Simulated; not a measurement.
# In2N2, PBE: a self-consistent calculation at fixed positions

Program: an electronic-structure code (development build), plane waves with its own PAW datasets. The cell matches entry 1010169 of the Crystallography Open Database, at 0.979 times its volume per atom.

## Input

Lengths are in Å, energies in eV and positions fractional. Keys for the starting density, mixing and convergence are left out.

```yaml
crystal:
  lattice:
    - [3.507564, 0.0, 0.0]
    - [-1.753782, 3.037641, 0.0]
    - [0.0, 0.0, 5.652012]
  atoms:
    - { symbol: In, position: [0.3333, 0.6667, 0.0] }
    - { symbol: In, position: [0.6666, 0.3333, 0.5] }
    - { symbol: "N", position: [0.3333, 0.6667, 0.375] }
    - { symbol: "N", position: [0.6666, 0.3333, 0.875] }
kpoints:
  mp_grid: { grid: [6, 6, 3], shift: [0.0, 0.0, 0.0] }
magnetization:
  spin_polarized: false
scf:
  occupations: { method: fermi_dirac, width: 0.0112 }
  lower_state_search: "off"
hamiltonian:
  pseudopotentials: { kind: paw }
  xc: pbe
basis:
  ecutwfc: 420
```

## Result

- Free energy: -11963.1160 eV per cell, -2990.7790 eV per atom (its zero depends on the PAW datasets)
- Energy extrapolated to zero smearing: -11963.1158 eV per cell
- Valence electrons: 36
- k-points at the start of the run: 26
- Spin: not polarised

Electrons near each atom are the smooth valence density's integral over a sphere (radii in Å: In 1.40, N 1.02). The spheres may overlap, only waves up to 11 Å⁻¹ are summed, and the values aren't ionic charges.

| Atom | Electrons |
|---|---|
| In 1 | 11.79 |
| In 2 | 11.79 |
| N 3 | 4.89 |
| N 4 | 4.89 |

Long-wave Fourier components of the smooth valence density, as its integral over the cell times exp(-iG·r), in electrons:

| h k l | d, Å | Re | Im |
|---|---|---|---|
| 0 1 0 | 3.038 | -11.2 | 0.00 |
| 1 0 0 | 3.038 | -11.2 | 0.00 |
| 1 -1 0 | 3.038 | -11.2 | 0.00 |
| 0 0 2 | 2.826 | 14.3 | 6.69 |
| 0 1 1 | 2.676 | 3.86 | 7.94 |
| 0 1 -1 | 2.676 | -3.86 | 7.94 |
| 1 0 1 | 2.676 | -3.85 | -7.94 |
| 1 0 -1 | 2.676 | 3.86 | -7.93 |
| 1 -1 1 | 2.676 | 3.85 | 7.94 |
| 1 -1 -1 | 2.676 | -3.86 | 7.93 |
| 0 1 2 | 2.069 | -5.07 | -2.14 |
| 0 1 -2 | 2.069 | -5.07 | 2.14 |
| 1 0 2 | 2.069 | -5.07 | -2.15 |
| 1 0 -2 | 2.069 | -5.07 | 2.14 |

This state isn't known to be the ground state.
